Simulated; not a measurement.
# Mo4F4, r2SCAN: a self-consistent calculation at fixed positions

Program: an electronic-structure code (development build), plane waves with its own PAW datasets. The cell is a slab in vacuum. It was generated, and needn't be a real material.

## Input

Lengths are in Å, energies in eV and positions fractional. Keys for the starting density, mixing and convergence are left out.

```yaml
crystal:
  lattice:
    - [3.09345, 0.0, 0.0]
    - [1.687583, 2.712047, 0.0]
    - [0.0, 0.0, 19.965831]
  atoms:
    - { symbol: Mo, position: [0.765074, 0.423859, 0.027585] }
    - { symbol: Mo, position: [0.87376, 0.937362, 0.163881] }
    - { symbol: Mo, position: [0.325113, 0.246901, 0.296136] }
    - { symbol: Mo, position: [0.588229, 0.427034, 0.407646] }
    - { symbol: F, position: [0.208934, 0.316019, 0.098047] }
    - { symbol: F, position: [0.615325, 0.504598, 0.217542] }
    - { symbol: F, position: [0.017847, 0.789453, 0.339703] }
    - { symbol: F, position: [0.301938, 0.196676, 0.473131] }
kpoints:
  mp_grid: { grid: [7, 7, 1], shift: [0.5, 0.5, 0.0] }
magnetization:
  spin_polarized: false
scf:
  occupations: { method: fermi_dirac }
  lower_state_search: "off"
hamiltonian:
  pseudopotentials: { kind: paw }
  xc: r2scan
basis:
  ecutwfc: 500
```

## Result

- Free energy: -23091.7240 eV per cell, -2886.4655 eV per atom (its zero depends on the PAW datasets)
- Energy extrapolated to zero smearing: -23091.5884 eV per cell
- Valence electrons: 84
- k-points at the start of the run: 25
- Spin: not polarised

Electrons near each atom are the smooth valence density's integral over a sphere (radii in Å: Mo 1.40, F 0.96). The spheres may overlap, only waves up to 11 Å⁻¹ are summed, and the values aren't ionic charges.

| Atom | Electrons |
|---|---|
| Mo 1 | 12.63 |
| Mo 2 | 13.04 |
| Mo 3 | 13.69 |
| Mo 4 | 12.94 |
| F 5 | 6.92 |
| F 6 | 6.93 |
| F 7 | 7.14 |
| F 8 | 6.77 |

Long-wave Fourier components of the smooth valence density, as its integral over the cell times exp(-iG·r), in electrons:

| h k l | d, Å | Re | Im |
|---|---|---|---|
| 0 0 1 | 19.966 | 1.72 | -52.8 |
| 0 0 2 | 9.983 | -0.01 | 2.47 |
| 0 0 3 | 6.655 | 4.98 | -15.7 |
| 0 0 4 | 4.992 | -0.37 | -0.31 |
| 0 0 5 | 3.993 | 3.56 | -4.35 |
| 0 0 6 | 3.328 | 8.08 | -0.01 |
| 0 0 7 | 2.852 | 5.05 | -13.1 |
| 1 1 0 | 2.746 | 1.03 | 4.70 |
| 1 1 1 | 2.721 | 8.82 | -7.62 |
| 1 1 -1 | 2.721 | -7.33 | -3.96 |
| 0 1 0 | 2.712 | -9.65 | -15.0 |
| 0 1 1 | 2.687 | -8.25 | 4.95 |
| 0 1 -1 | 2.687 | 3.46 | -2.27 |
| 1 1 2 | 2.648 | -4.20 | -7.30 |

This state isn't known to be the ground state.
